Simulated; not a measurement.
# Al2Au2, a composed functional: a self-consistent calculation at fixed positions

Program: an electronic-structure code (development build), plane waves with its own PAW datasets. The cell is a known structure type with other elements put in, then strained and with its atoms displaced. It was generated, and needn't be a real material.

## Input

Lengths are in Å, energies in eV and positions fractional. Keys for the starting density, mixing and convergence are left out.

```yaml
crystal:
  lattice:
    - [2.841741, 0.060527, 0.03286]
    - [-1.368452, 2.525724, 0.001351]
    - [-1.304431, 0.88357, 8.786825]
  atoms:
    - { symbol: Al, position: [0.342103, 0.604729, 0.11928] }
    - { symbol: Al, position: [0.816056, 0.539412, 0.88086] }
    - { symbol: Au, position: [0.713665, 0.825557, 0.641088] }
    - { symbol: Au, position: [0.122235, 0.841468, 0.385121] }
kpoints:
  mp_grid: { grid: [7, 7, 2], shift: [0.5, 0.0, 0.0] }
magnetization:
  spin_polarized: false
scf:
  occupations: { method: fermi_dirac }
  lower_state_search: "off"
hamiltonian:
  pseudopotentials: { kind: paw }
  xc: { exchange: { slater: 0.57, b88: 0.43 }, correlation: lyp }
basis:
  ecutwfc: 420
```

## Result

- Free energy: -26909.7960 eV per cell, -6727.4490 eV per atom (its zero depends on the PAW datasets)
- Energy extrapolated to zero smearing: -26909.7721 eV per cell
- Valence electrons: 44
- k-points at the start of the run: 50
- Spin: not polarised

Electrons near each atom are the smooth valence density's integral over a sphere (radii in Å: Al 1.40, Au 1.40). The spheres may overlap, only waves up to 11 Å⁻¹ are summed, and the values aren't ionic charges.

| Atom | Electrons |
|---|---|
| Al 1 | 2.21 |
| Al 2 | 2.62 |
| Au 3 | 18.14 |
| Au 4 | 17.98 |

Long-wave Fourier components of the smooth valence density, as its integral over the cell times exp(-iG·r), in electrons:

| h k l | d, Å | Re | Im |
|---|---|---|---|
| 0 0 1 | 8.795 | -21.0 | 2.04 |
| 0 0 2 | 4.397 | -0.90 | 0.21 |
| 0 0 3 | 2.932 | 16.2 | -4.26 |
| 0 1 0 | 2.539 | 9.51 | 17.3 |
| 1 0 0 | 2.522 | 4.86 | 2.76 |
| 0 1 1 | 2.514 | -8.33 | -11.6 |
| 1 0 -1 | 2.470 | 7.99 | 5.26 |
| 1 -1 -1 | 2.426 | 7.41 | -3.68 |
| 1 -1 0 | 2.404 | 5.26 | -3.15 |
| 1 0 1 | 2.381 | -14.7 | -6.74 |
| 0 1 -1 | 2.371 | -5.14 | -10.6 |
| 0 1 2 | 2.311 | 0.03 | 0.13 |
| 1 -1 -2 | 2.278 | -15.3 | 5.88 |
| 1 0 -2 | 2.256 | -12.8 | -10.4 |

This state isn't known to be the ground state.
